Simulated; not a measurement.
# Ni2Ge2Nd, a composed functional: a self-consistent calculation at fixed positions

Program: an electronic-structure code (development build), plane waves with its own PAW datasets. The cell is a known structure type with other elements put in, then strained and with its atoms displaced. It was generated, and needn't be a real material.

## Input

Lengths are in Å, energies in eV and positions fractional. Keys for the starting density, mixing and convergence are left out.

```yaml
crystal:
  lattice:
    - [-0.01856, 4.183754, -0.002075]
    - [4.217185, -0.01856, -0.012429]
    - [2.113765, 2.085009, -4.875827]
  atoms:
    - { symbol: Ni, position: [0.762201, 0.313693, 0.450105] }
    - { symbol: Ni, position: [0.209667, 0.763897, 0.512655] }
    - { symbol: Ge, position: [0.390922, 0.345763, 0.275502] }
    - { symbol: Ge, position: [0.680615, 0.672387, 0.761865] }
    - { symbol: Nd, position: [0.038884, 0.976949, 0.000962] }
kpoints:
  mp_grid: { grid: [5, 5, 4], shift: [0.5, 0.0, 0.5] }
magnetization:
  spin_polarized: false
scf:
  occupations: { method: fermi_dirac, width: 0.0108 }
  lower_state_search: "off"
hamiltonian:
  pseudopotentials: { kind: paw }
  xc: { exchange: b88, correlation: pbe }
basis:
  ecutwfc: 420
```

## Result

- Free energy: -27663.9209 eV per cell, -5532.7842 eV per atom (its zero depends on the PAW datasets)
- Energy extrapolated to zero smearing: -27663.9154 eV per cell
- Valence electrons: 78
- k-points at the start of the run: 50
- Spin: not polarised

Electrons near each atom are the smooth valence density's integral over a sphere (radii in Å: Ni 1.38, Ge 1.40, Nd 1.40). The spheres may overlap, only waves up to 11 Å⁻¹ are summed, and the values aren't ionic charges.

| Atom | Electrons |
|---|---|
| Ni 1 | 17.86 |
| Ni 2 | 17.92 |
| Ge 3 | 13.46 |
| Ge 4 | 13.32 |
| Nd 5 | 11.53 |

Long-wave Fourier components of the smooth valence density, as its integral over the cell times exp(-iG·r), in electrons:

| h k l | d, Å | Re | Im |
|---|---|---|---|
| 0 0 1 | 4.869 | -22.2 | -3.63 |
| 0 1 1 | 3.878 | -10.8 | 4.55 |
| 0 1 0 | 3.861 | -7.50 | 3.06 |
| 1 0 1 | 3.845 | -6.56 | 3.69 |
| 1 0 0 | 3.842 | 0.10 | 1.38 |
| 1 -1 0 | 2.983 | -0.87 | -14.6 |
| 1 1 1 | 2.957 | -3.79 | -6.75 |
| 0 1 2 | 2.579 | 21.1 | -2.33 |
| 1 0 2 | 2.566 | 10.3 | -8.44 |
| 0 1 -1 | 2.565 | 28.6 | -1.35 |
| 1 0 -1 | 2.563 | 10.4 | -2.53 |
| 1 -1 -1 | 2.548 | 29.9 | 3.32 |
| 1 -1 1 | 2.540 | 24.0 | 9.51 |
| 1 1 2 | 2.533 | 33.9 | -0.95 |

This state isn't known to be the ground state.
